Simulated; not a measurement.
# Cd4Au4S8Cs3, r2SCAN: a self-consistent calculation at fixed positions

Program: an electronic-structure code (development build), plane waves with its own PAW datasets. The cell is a crystal's, with a point defect. It was generated, and needn't be a real material.

## Input

Lengths are in Å, energies in eV and positions fractional. Keys for the starting density, mixing and convergence are left out.

```yaml
crystal:
  lattice:
    - [6.514773, -0.13265, -0.014134]
    - [3.398987, -7.131815, 0.165661]
    - [0.025922, 0.296761, -12.009853]
  atoms:
    - { symbol: Cd, position: [0.763952, 0.018327, 0.271589] }
    - { symbol: Cd, position: [0.752606, 0.005868, 0.745398] }
    - { symbol: Cd, position: [0.27245, 0.998184, 0.231753] }
    - { symbol: Cd, position: [0.269772, 0.998772, 0.73707] }
    - { symbol: Au, position: [0.525013, 0.009625, 0.994519] }
    - { symbol: Au, position: [0.522627, 0.998537, 0.485128] }
    - { symbol: Au, position: [0.005148, 0.00828, 0.00864] }
    - { symbol: Au, position: [0.98471, 0.015844, 0.506594] }
    - { symbol: S, position: [0.635858, 0.782016, 0.343691] }
    - { symbol: S, position: [0.588186, 0.790935, 0.858136] }
    - { symbol: S, position: [0.874774, 0.218996, 0.354725] }
    - { symbol: S, position: [0.919296, 0.225462, 0.853537] }
    - { symbol: S, position: [0.381624, 0.217847, 0.164225] }
    - { symbol: S, position: [0.381166, 0.250016, 0.656272] }
    - { symbol: S, position: [0.099476, 0.789099, 0.1432] }
    - { symbol: S, position: [0.072905, 0.808239, 0.64425] }
    - { symbol: Cs, position: [0.248799, 0.49409, 0.383561] }
    - { symbol: Cs, position: [0.263506, 0.497383, 0.89381] }
    - { symbol: Cs, position: [0.752486, 0.501313, 0.096344] }
kpoints:
  mp_grid: { grid: [3, 3, 2], shift: [0.5, 0.5, 0.0] }
magnetization:
  spin_polarized: false
scf:
  occupations: { method: fermi_dirac }
  lower_state_search: "off"
hamiltonian:
  pseudopotentials: { kind: paw }
  xc: r2scan
basis:
  ecutwfc: 500
```

## Result

- Free energy: -110042.9474 eV per cell, -5791.7341 eV per atom (its zero depends on the PAW datasets)
- Energy extrapolated to zero smearing: -110042.8193 eV per cell
- Valence electrons: 231
- k-points at the start of the run: 10
- Spin: not polarised

Electrons near each atom are the smooth valence density's integral over a sphere (radii in Å: Cd 1.40, Au 1.40, S 1.32, Cs 1.40). The spheres may overlap, only waves up to 11 Å⁻¹ are summed, and the values aren't ionic charges.

| Atom | Electrons |
|---|---|
| Cd 1 | 18.97 |
| Cd 2 | 18.82 |
| Cd 3 | 18.81 |
| Cd 4 | 18.74 |
| Au 5 | 17.95 |
| Au 6 | 17.88 |
| Au 7 | 17.89 |
| Au 8 | 17.94 |
| S 9 | 5.46 |
| S 10 | 5.44 |
| S 11 | 5.49 |
| S 12 | 5.29 |
| S 13 | 5.44 |
| S 14 | 5.23 |
| S 15 | 5.42 |
| S 16 | 5.53 |
| Cs 17 | 6.69 |
| Cs 18 | 6.68 |
| Cs 19 | 6.69 |

Long-wave Fourier components of the smooth valence density, as its integral over the cell times exp(-iG·r), in electrons:

| h k l | d, Å | Re | Im |
|---|---|---|---|
| 0 0 1 | 11.999 | 4.77 | -6.55 |
| 0 1 0 | 7.055 | 129 | -6.85 |
| 0 1 -1 | 6.217 | -6.78 | -1.94 |
| 1 1 0 | 6.005 | -0.08 | 11.3 |
| 0 0 2 | 5.999 | -11.1 | 5.03 |
| 0 1 1 | 5.955 | -8.26 | 3.48 |
| 1 0 0 | 5.822 | -1.40 | 0.29 |
| 1 1 -1 | 5.404 | 2.00 | -9.51 |
| 1 1 1 | 5.337 | -3.28 | -10.6 |
| 1 0 1 | 5.292 | 3.18 | -1.93 |
| 1 0 -1 | 5.187 | -5.19 | -1.83 |
| 0 1 -2 | 4.686 | -11.0 | 8.07 |
| 0 1 2 | 4.463 | -8.57 | -6.79 |
| 1 1 -2 | 4.278 | 6.84 | 8.72 |

This state isn't known to be the ground state.
